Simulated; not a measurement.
# Yb2Ce2Se6, PBE: a self-consistent calculation at fixed positions

Program: an electronic-structure code (development build), plane waves with its own PAW datasets. The cell is a slab in vacuum. It was generated, and needn't be a real material.

## Input

Lengths are in Å, energies in eV and positions fractional. Keys for the starting density, mixing and convergence are left out.

```yaml
crystal:
  lattice:
    - [4.037446, 0.0, 0.0]
    - [2.189272, -6.55911, 0.0]
    - [0.0, 0.0, 26.60527331]
  atoms:
    - { symbol: Yb, position: [0.96312, 0.013476, 0.68051446] }
    - { symbol: Yb, position: [0.980171, 0.000654, 0.49111167] }
    - { symbol: Ce, position: [0.233582, 0.505458, 0.58490507] }
    - { symbol: Ce, position: [0.745923, 0.49995, 0.39232278] }
    - { symbol: Se, position: [0.87103, 0.174839, 0.58500794] }
    - { symbol: Se, position: [0.066048, 0.827328, 0.39226832] }
    - { symbol: Se, position: [0.600375, 0.717589, 0.65482974] }
    - { symbol: Se, position: [0.335361, 0.290451, 0.46635948] }
    - { symbol: Se, position: [0.351956, 0.297393, 0.31948554] }
    - { symbol: Se, position: [0.633392, 0.72251, 0.51344478] }
kpoints:
  mp_grid: { grid: [5, 3, 1], shift: [0.5, 0.0, 0.0] }
magnetization:
  spin_polarized: false
scf:
  occupations: { method: gaussian, width: 0.0491 }
  lower_state_search: "off"
hamiltonian:
  pseudopotentials: { kind: paw }
  xc: pbe
efield:
  axis: 3
  dipole_correction: true
basis:
  ecutwfc: 420
```

## Result

- Free energy: -73568.7762 eV per cell, -7356.8776 eV per atom (its zero depends on the PAW datasets)
- Energy extrapolated to zero smearing: -73568.7648 eV per cell
- Valence electrons: 168
- k-points at the start of the run: 8
- Spin: not polarised

Electrons near each atom are the smooth valence density's integral over a sphere (radii in Å: Yb 1.40, Ce 1.40, Se 1.40). The spheres may overlap, only waves up to 11 Å⁻¹ are summed, and the values aren't ionic charges.

| Atom | Electrons |
|---|---|
| Yb 1 | 22.03 |
| Yb 2 | 22.06 |
| Ce 3 | 9.23 |
| Ce 4 | 9.18 |
| Se 5 | 15.13 |
| Se 6 | 14.95 |
| Se 7 | 15.03 |
| Se 8 | 15.02 |
| Se 9 | 14.71 |
| Se 10 | 15.06 |

Long-wave Fourier components of the smooth valence density, as its integral over the cell times exp(-iG·r), in electrons:

| h k l | d, Å | Re | Im |
|---|---|---|---|
| 0 0 1 | 26.605 | -126 | 13.7 |
| 0 0 2 | 13.303 | 41.0 | -11.4 |
| 0 0 3 | 8.868 | 14.3 | -4.72 |
| 0 0 4 | 6.651 | -7.27 | 17.6 |
| 0 1 0 | 6.559 | 24.4 | -0.92 |
| 0 1 1 | 6.368 | -29.4 | 19.3 |
| 0 1 -1 | 6.368 | -4.28 | -21.3 |
| 0 1 2 | 5.883 | 11.0 | -12.9 |
| 0 1 -2 | 5.883 | -3.06 | 18.1 |
| 0 0 5 | 5.321 | -28.2 | -14.4 |
| 0 1 3 | 5.274 | 9.01 | -7.52 |
| 0 1 -3 | 5.274 | -14.7 | 10.7 |
| 0 1 4 | 4.670 | -4.90 | 17.1 |
| 0 1 -4 | 4.670 | 37.0 | -32.6 |

This state isn't known to be the ground state.
